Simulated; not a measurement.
# YCuRu3, a composed functional: a self-consistent calculation at fixed positions

Program: an electronic-structure code (development build), plane waves with its own PAW datasets. The cell is a known structure type with other elements put in, at an estimated volume. It was generated, and needn't be a real material.

## Input

Lengths are in Å, energies in eV and positions fractional. Keys for the starting density, mixing and convergence are left out.

```yaml
crystal:
  lattice:
    - [0.0, 3.98927799, 0.0]
    - [3.98927799, 0.0, 0.0]
    - [1.99463849, 1.99463849, -4.93956046]
  atoms:
    - { symbol: "Y", position: [0.5691, 0.5691, 0.8618], spin: 0.0 }
    - { symbol: Cu, position: [0.1845, 0.1845, 0.631], spin: 1.0 }
    - { symbol: Ru, position: [0.9572, 0.9572, 0.0856], spin: 2.0 }
    - { symbol: Ru, position: [0.8195, 0.3195, 0.361], spin: 2.0 }
    - { symbol: Ru, position: [0.3195, 0.8195, 0.361], spin: 2.0 }
kpoints:
  mp_grid: { grid: [5, 5, 4], shift: [0, 0, 0] }
magnetization:
  spin_polarized: true
scf:
  occupations: { method: fermi_dirac }
hamiltonian:
  pseudopotentials: { kind: paw }
  xc:
    exchange: hjs_pbesol
    correlation: pbesol
    exx: { coeff: 0.196, omega: 0.164 }
basis:
  ecutwfc: 420
```

## Result

- Free energy: -27896.8740 eV per cell, -5579.3748 eV per atom (its zero depends on the PAW datasets)
- Energy extrapolated to zero smearing: -27896.8163 eV per cell
- Valence electrons: 78
- k-points at the start of the run: 33
- Spin: collinear
- Total spin moment of the cell: about 2.1 μB

Electrons near each atom are the smooth valence density's integral over a sphere (radii in Å: Y 1.40, Cu 1.40, Ru 1.40). The spheres may overlap, only waves up to 11 Å⁻¹ are summed, and the values aren't ionic charges. The spin moments are the program's own, from other spheres that don't overlap.

| Atom | Electrons | Spin moment, μB |
|---|---|---|
| Y 1 | 8.92 | -0.01 |
| Cu 2 | 19.40 | 0.14 |
| Ru 3 | 15.70 | 0.70 |
| Ru 4 | 15.45 | 0.54 |
| Ru 5 | 15.45 | 0.54 |

Long-wave Fourier components of the smooth valence density, as its integral over the cell times exp(-iG·r), in electrons:

| h k l | d, Å | Re | Im |
|---|---|---|---|
| 0 0 1 | 4.940 | -12.0 | -8.23 |
| 0 1 0 | 3.699 | 11.4 | -8.78 |
| 0 1 1 | 3.699 | 11.4 | 8.78 |
| 1 0 0 | 3.699 | 11.4 | -8.78 |
| 1 0 1 | 3.699 | 11.4 | 8.78 |
| 1 1 1 | 2.821 | 9.87 | 0.00 |
| 1 -1 0 | 2.821 | 9.87 | 0.00 |
| 0 1 2 | 2.540 | -8.19 | -14.3 |
| 0 1 -1 | 2.540 | -8.19 | 14.3 |
| 1 0 2 | 2.540 | -8.19 | -14.3 |
| 1 0 -1 | 2.540 | -8.19 | 14.3 |
| 0 0 2 | 2.470 | -0.81 | -0.75 |
| 1 1 0 | 2.450 | 10.2 | -20.5 |
| 1 1 2 | 2.450 | 10.2 | 20.5 |

This state isn't known to be the ground state.
